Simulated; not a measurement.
# Mo2Co6, r2SCAN: a self-consistent calculation at fixed positions

Program: an electronic-structure code (development build), plane waves with its own PAW datasets. The cell is strained, with displaced atoms. It was generated, and needn't be a real material.

## Input

Lengths are in Å, energies in eV and positions fractional. Keys for the starting density, mixing and convergence are left out.

```yaml
crystal:
  lattice:
    - [5.073869, 0.220006, 0.103093]
    - [-2.346403, 4.459266, -0.118416]
    - [0.082734, -0.061966, 4.115493]
  atoms:
    - { symbol: Mo, position: [0.340101, 0.669331, 0.264627] }
    - { symbol: Mo, position: [0.708138, 0.359437, 0.802635] }
    - { symbol: Co, position: [0.848492, 0.668682, 0.209265] }
    - { symbol: Co, position: [0.178744, 0.886703, 0.760895] }
    - { symbol: Co, position: [0.329587, 0.160332, 0.222419] }
    - { symbol: Co, position: [0.202968, 0.368443, 0.733333] }
    - { symbol: Co, position: [0.878359, 0.190252, 0.295628] }
    - { symbol: Co, position: [0.734375, 0.862406, 0.735916] }
kpoints:
  mp_grid: { grid: [4, 4, 5], shift: [0.0, 0.0, 0.5] }
magnetization:
  spin_polarized: false
scf:
  occupations: { method: fermi_dirac, width: 0.0216 }
  lower_state_search: "off"
hamiltonian:
  pseudopotentials: { kind: paw }
  xc: r2scan
basis:
  ecutwfc: 500
```

## Result

- Free energy: -40721.2212 eV per cell, -5090.1527 eV per atom (its zero depends on the PAW datasets)
- Energy extrapolated to zero smearing: -40721.2133 eV per cell
- Valence electrons: 130
- k-points at the start of the run: 42
- Spin: not polarised

Electrons near each atom are the smooth valence density's integral over a sphere (radii in Å: Mo 1.40, Co 1.39). The spheres may overlap, only waves up to 11 Å⁻¹ are summed, and the values aren't ionic charges.

| Atom | Electrons |
|---|---|
| Mo 1 | 12.84 |
| Mo 2 | 13.04 |
| Co 3 | 17.44 |
| Co 4 | 17.19 |
| Co 5 | 17.21 |
| Co 6 | 17.25 |
| Co 7 | 17.14 |
| Co 8 | 17.13 |

Long-wave Fourier components of the smooth valence density, as its integral over the cell times exp(-iG·r), in electrons:

| h k l | d, Å | Re | Im |
|---|---|---|---|
| 1 0 0 | 4.592 | 13.0 | -2.17 |
| 0 1 0 | 4.555 | 4.99 | -2.26 |
| 1 -1 0 | 4.269 | 10.6 | -2.76 |
| 0 0 1 | 4.111 | 2.60 | 0.61 |
| 0 1 -1 | 3.102 | 5.13 | -0.83 |
| 1 0 1 | 3.097 | 2.69 | 0.94 |
| 1 -1 1 | 3.039 | -4.79 | -9.12 |
| 1 0 -1 | 3.030 | -6.73 | 0.42 |
| 0 1 1 | 3.004 | -9.58 | 5.63 |
| 1 -1 -1 | 2.889 | 7.01 | -17.8 |
| 1 1 0 | 2.708 | -9.52 | -0.47 |
| 2 -1 0 | 2.529 | -7.63 | 2.27 |
| 1 -2 0 | 2.510 | -8.19 | -9.12 |
| 2 0 0 | 2.296 | -41.8 | 15.6 |

This state isn't known to be the ground state.
